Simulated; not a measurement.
# Gd2PtSi4Al6, r2SCAN: a self-consistent calculation at fixed positions

Program: an electronic-structure code (development build), plane waves with its own PAW datasets. The cell matches entry 4312595 of the Crystallography Open Database, at 1.000 times its volume per atom.

## Input

Lengths are in Å, energies in eV and positions fractional. Keys for the starting density, mixing and convergence are left out.

```yaml
crystal:
  lattice:
    - [4.16191, 0.0, 0.0]
    - [-2.080955, 3.604322, 0.0]
    - [-2.080955, 1.201437, 17.014404]
  atoms:
    - { symbol: Gd, position: [0.4336, 0.5664, 0.3009] }
    - { symbol: Gd, position: [0.5664, 0.4336, 0.6991] }
    - { symbol: Pt, position: [0.0, 0.0, 0.0] }
    - { symbol: Si, position: [0.13524, 0.86476, 0.40572] }
    - { symbol: Si, position: [0.86476, 0.13524, 0.59428] }
    - { symbol: Si, position: [0.7335, 0.2665, 0.2004] }
    - { symbol: Si, position: [0.2665, 0.7335, 0.7996] }
    - { symbol: Al, position: [0.8149, 0.1851, 0.4446] }
    - { symbol: Al, position: [0.1851, 0.8149, 0.5554] }
    - { symbol: Al, position: [0.68168, 0.31832, 0.04494] }
    - { symbol: Al, position: [0.31832, 0.68168, 0.95506] }
    - { symbol: Al, position: [0.04966, 0.95034, 0.14898] }
    - { symbol: Al, position: [0.95034, 0.04966, 0.85102] }
kpoints:
  mp_grid: { grid: [5, 5, 1], shift: [0.0, 0.0, 0.0] }
magnetization:
  spin_polarized: false
scf:
  occupations: { method: fermi_dirac }
  lower_state_search: standard
hamiltonian:
  pseudopotentials: { kind: paw }
  xc: r2scan
basis:
  ecutwfc: 500
```

## Result

- Free energy: -37019.5897 eV per cell, -2847.6607 eV per atom (its zero depends on the PAW datasets)
- Energy extrapolated to zero smearing: -37019.4167 eV per cell
- Valence electrons: 88
- k-points at the start of the run: 9
- Spin: not polarised

Electrons near each atom are the smooth valence density's integral over a sphere (radii in Å: Gd 1.40, Pt 1.40, Si 1.40, Al 1.40). The spheres may overlap, only waves up to 11 Å⁻¹ are summed, and the values aren't ionic charges.

| Atom | Electrons |
|---|---|
| Gd 1 | 15.86 |
| Gd 2 | 15.86 |
| Pt 3 | 17.45 |
| Si 4 | 3.56 |
| Si 5 | 3.56 |
| Si 6 | 3.48 |
| Si 7 | 3.48 |
| Al 8 | 2.19 |
| Al 9 | 2.19 |
| Al 10 | 2.33 |
| Al 11 | 2.33 |
| Al 12 | 2.16 |
| Al 13 | 2.16 |

Long-wave Fourier components of the smooth valence density, as its integral over the cell times exp(-iG·r), in electrons:

| h k l | d, Å | Re | Im |
|---|---|---|---|
| 0 0 1 | 17.014 | 6.10 | 0.00 |
| 0 0 2 | 8.507 | -6.26 | 0.00 |
| 0 0 3 | 5.671 | 33.8 | 0.00 |
| 0 0 4 | 4.254 | 19.3 | 0.00 |
| 0 1 0 | 3.595 | -5.76 | 0.00 |
| 1 0 0 | 3.595 | -5.76 | 0.00 |
| 1 -1 -1 | 3.595 | -5.79 | 0.00 |
| 0 1 1 | 3.569 | 23.9 | 0.00 |
| 1 0 -1 | 3.569 | 23.9 | 0.00 |
| 1 -1 0 | 3.569 | 23.9 | 0.00 |
| 0 1 -1 | 3.469 | 10.0 | 0.00 |
| 1 0 1 | 3.469 | 10.0 | 0.00 |
| 1 -1 -2 | 3.469 | 10.1 | 0.00 |
| 0 0 5 | 3.403 | -4.53 | 0.00 |

This state isn't known to be the ground state.
